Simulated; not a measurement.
# Si2LuPt2, r2SCAN: a self-consistent calculation at fixed positions

Program: an electronic-structure code (development build), plane waves with its own PAW datasets. The cell matches entry 1538219 of the Crystallography Open Database, at 0.970 times its volume per atom.

## Input

Lengths are in Å, energies in eV and positions fractional. Keys for the starting density, mixing and convergence are left out.

```yaml
crystal:
  lattice:
    - [-2.0268896, 2.0268896, 4.91908762]
    - [2.0268896, -2.0268896, 4.91908762]
    - [2.0268896, 2.0268896, -4.91908762]
  atoms:
    - { symbol: Si, position: [0.37, 0.37, 0.0] }
    - { symbol: Si, position: [0.63, 0.63, 0.0] }
    - { symbol: Lu, position: [0.0, 0.0, 0.0] }
    - { symbol: Pt, position: [0.75, 0.25, 0.5] }
    - { symbol: Pt, position: [0.25, 0.75, 0.5] }
kpoints:
  mp_grid: { grid: [5, 5, 6], shift: [0.5, 0.5, 0.5] }
magnetization:
  spin_polarized: false
scf:
  occupations: { method: fermi_dirac }
  lower_state_search: "off"
hamiltonian:
  pseudopotentials: { kind: paw }
  xc: r2scan
basis:
  ecutwfc: 500
```

## Result

- Free energy: -41100.0009 eV per cell, -8220.0002 eV per atom (its zero depends on the PAW datasets)
- Energy extrapolated to zero smearing: -41099.9596 eV per cell
- Valence electrons: 69
- k-points at the start of the run: 45
- Spin: not polarised

Electrons near each atom are the smooth valence density's integral over a sphere (radii in Å: Si 1.40, Lu 1.40, Pt 1.40). The spheres may overlap, only waves up to 11 Å⁻¹ are summed, and the values aren't ionic charges.

| Atom | Electrons |
|---|---|
| Si 1 | 4.15 |
| Si 2 | 4.15 |
| Lu 3 | 22.79 |
| Pt 4 | 17.54 |
| Pt 5 | 17.54 |

Long-wave Fourier components of the smooth valence density, as its integral over the cell times exp(-iG·r), in electrons:

| h k l | d, Å | Re | Im |
|---|---|---|---|
| 1 1 -1 | 4.919 | -8.61 | 0.00 |
| 0 1 0 | 3.748 | 16.8 | 0.00 |
| 0 1 -1 | 3.748 | 16.7 | 0.00 |
| 1 0 0 | 3.748 | 16.8 | 0.00 |
| 1 0 -1 | 3.748 | 16.7 | 0.00 |
| 0 0 1 | 2.866 | -2.39 | 0.00 |
| 1 -1 0 | 2.866 | -2.39 | 0.00 |
| 1 2 -2 | 2.550 | 16.3 | 0.00 |
| 1 2 -1 | 2.550 | 16.3 | 0.00 |
| 2 1 -2 | 2.550 | 16.3 | 0.00 |
| 2 1 -1 | 2.550 | 16.3 | 0.00 |
| 0 2 -1 | 2.477 | 32.7 | 0.00 |
| 1 1 0 | 2.477 | 32.7 | 0.00 |
| 1 1 -2 | 2.477 | 32.7 | 0.00 |

This state isn't known to be the ground state.
